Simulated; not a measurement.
# NdCo5, a composed functional: a self-consistent calculation at fixed positions

Program: an electronic-structure code (development build), plane waves with its own PAW datasets. The cell is a known structure type with other elements put in, at an estimated volume. It was generated, and needn't be a real material.

## Input

Lengths are in Å, energies in eV and positions fractional. Keys for the starting density, mixing and convergence are left out.

```yaml
crystal:
  lattice:
    - [2.477469, 4.2911, 0.0]
    - [-2.477469, 4.2911, 0.0]
    - [0.0, 0.0, 4.177535]
  atoms:
    - { symbol: Nd, position: [0.0, 0.0, 0.0] }
    - { symbol: Co, position: [0.3333, 0.3334, 0.0] }
    - { symbol: Co, position: [0.6666, 0.6667, 0.0] }
    - { symbol: Co, position: [0.5, 0.5, 0.5] }
    - { symbol: Co, position: [0.5, 0.0, 0.5] }
    - { symbol: Co, position: [0.0, 0.5, 0.5] }
kpoints:
  mp_grid: { grid: [4, 4, 4], shift: [0.0, 0.0, 0.5] }
magnetization:
  spin_polarized: false
scf:
  occupations: { method: fermi_dirac }
  lower_state_search: "off"
hamiltonian:
  pseudopotentials: { kind: paw }
  xc: { exchange: b88, correlation: pbe }
basis:
  ecutwfc: 420
```

## Result

- Free energy: -33025.1837 eV per cell, -5504.1973 eV per atom (its zero depends on the PAW datasets)
- Energy extrapolated to zero smearing: -33024.8139 eV per cell
- Valence electrons: 99
- k-points at the start of the run: 14
- Spin: not polarised

Electrons near each atom are the smooth valence density's integral over a sphere (radii in Å: Nd 1.40, Co 1.39). The spheres may overlap, only waves up to 11 Å⁻¹ are summed, and the values aren't ionic charges.

| Atom | Electrons |
|---|---|
| Nd 1 | 11.58 |
| Co 2 | 16.76 |
| Co 3 | 16.76 |
| Co 4 | 16.84 |
| Co 5 | 16.85 |
| Co 6 | 16.85 |

Long-wave Fourier components of the smooth valence density, as its integral over the cell times exp(-iG·r), in electrons:

| h k l | d, Å | Re | Im |
|---|---|---|---|
| 0 1 0 | 4.291 | -19.7 | 0.00 |
| 1 0 0 | 4.291 | -19.7 | 0.00 |
| 1 1 0 | 4.291 | -19.7 | 0.00 |
| 0 0 1 | 4.178 | -5.23 | 0.00 |
| 0 1 1 | 2.993 | 6.48 | 0.00 |
| 0 1 -1 | 2.993 | 6.48 | 0.00 |
| 1 0 1 | 2.993 | 6.48 | 0.00 |
| 1 0 -1 | 2.993 | 6.48 | 0.00 |
| 1 1 1 | 2.993 | 6.49 | 0.00 |
| 1 1 -1 | 2.993 | 6.49 | 0.00 |
| 1 -1 0 | 2.478 | 16.0 | 0.01 |
| 1 2 0 | 2.478 | 16.0 | -0.01 |
| 2 1 0 | 2.478 | 16.0 | 0.01 |
| 0 2 0 | 2.146 | 23.8 | 0.01 |

This state isn't known to be the ground state.
